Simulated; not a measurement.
# FeCo, PBE: a self-consistent calculation at fixed positions

Program: an electronic-structure code (development build), plane waves with its own PAW datasets. The cell is a known structure type with other elements put in, at an estimated volume. It was generated, and needn't be a real material.

## Input

Lengths are in Å, energies in eV and positions fractional. Keys for the starting density, mixing and convergence are left out.

```yaml
crystal:
  lattice:
    - [2.54645459, 0.0, 0.0]
    - [-1.27322729, 2.20529436, 0.0]
    - [0.0, 0.0, 4.12525644]
  atoms:
    - { symbol: Fe, position: [0.333333333, 0.666666667, 0.25], spin: 3.14, spin_axis: [0.0, 0.0, 1.0] }
    - { symbol: Co, position: [0.666666667, 0.333333333, 0.75], spin: 2.35, spin_axis: [0.8533, 0.0, 0.52141] }
kpoints:
  mp_grid: { grid: [8, 8, 4], shift: [0.0, 0.0, 0.0] }
magnetization:
  noncollinear: true
  spin_orbit: false
scf:
  occupations: { method: fermi_dirac }
hamiltonian:
  pseudopotentials: { kind: paw }
  xc: pbe
basis:
  ecutwfc: 420
```

## Result

The moments were held by a constraint that the input above leaves out: spin_locking {"lock_directions": true}.

- Free energy: -9606.3867 eV per cell, -4803.1933 eV per atom (its zero depends on the PAW datasets)
- Energy extrapolated to zero smearing: -9606.3293 eV per cell
- Valence electrons: 33
- k-points at the start of the run: 30
- Spin: spinor wavefunctions
- Total spin moment of the cell: about (1.3, 0.0, 3.1) μB

Electrons near each atom are the smooth valence density's integral over a sphere (radii in Å: Fe 1.40, Co 1.39). The spheres may overlap, only waves up to 11 Å⁻¹ are summed, and the values aren't ionic charges. The spin moments are the program's own, under a smooth weight round each atom that overlaps its neighbours', so an atom can show some of a neighbour's spin and they needn't add up to the total.

| Atom | Electrons | Spin moment (x, y, z), μB |
|---|---|---|
| Fe 1 | 15.93 | 0.01, 0.00, 2.30 |
| Co 2 | 16.93 | 1.29, 0.00, 0.82 |

Long-wave Fourier components of the smooth valence density, as its integral over the cell times exp(-iG·r), in electrons:

| h k l | d, Å | Re | Im |
|---|---|---|---|
| 0 0 1 | 4.125 | 0.00 | 1.11 |
| 0 1 0 | 2.205 | -9.73 | -1.02 |
| 1 0 0 | 2.205 | -9.73 | 1.02 |
| 1 -1 0 | 2.205 | -9.73 | -1.02 |
| 0 0 2 | 2.063 | -18.4 | 0.00 |
| 0 1 1 | 1.945 | 15.1 | -0.58 |
| 0 1 -1 | 1.945 | -15.1 | 0.58 |
| 1 0 1 | 1.945 | -15.1 | -0.58 |
| 1 0 -1 | 1.945 | 15.1 | 0.58 |
| 1 -1 1 | 1.945 | 15.1 | -0.58 |
| 1 -1 -1 | 1.945 | -15.1 | 0.58 |
| 0 1 2 | 1.506 | 6.56 | 0.98 |
| 0 1 -2 | 1.506 | 6.56 | 0.98 |
| 1 0 2 | 1.506 | 6.56 | -0.98 |
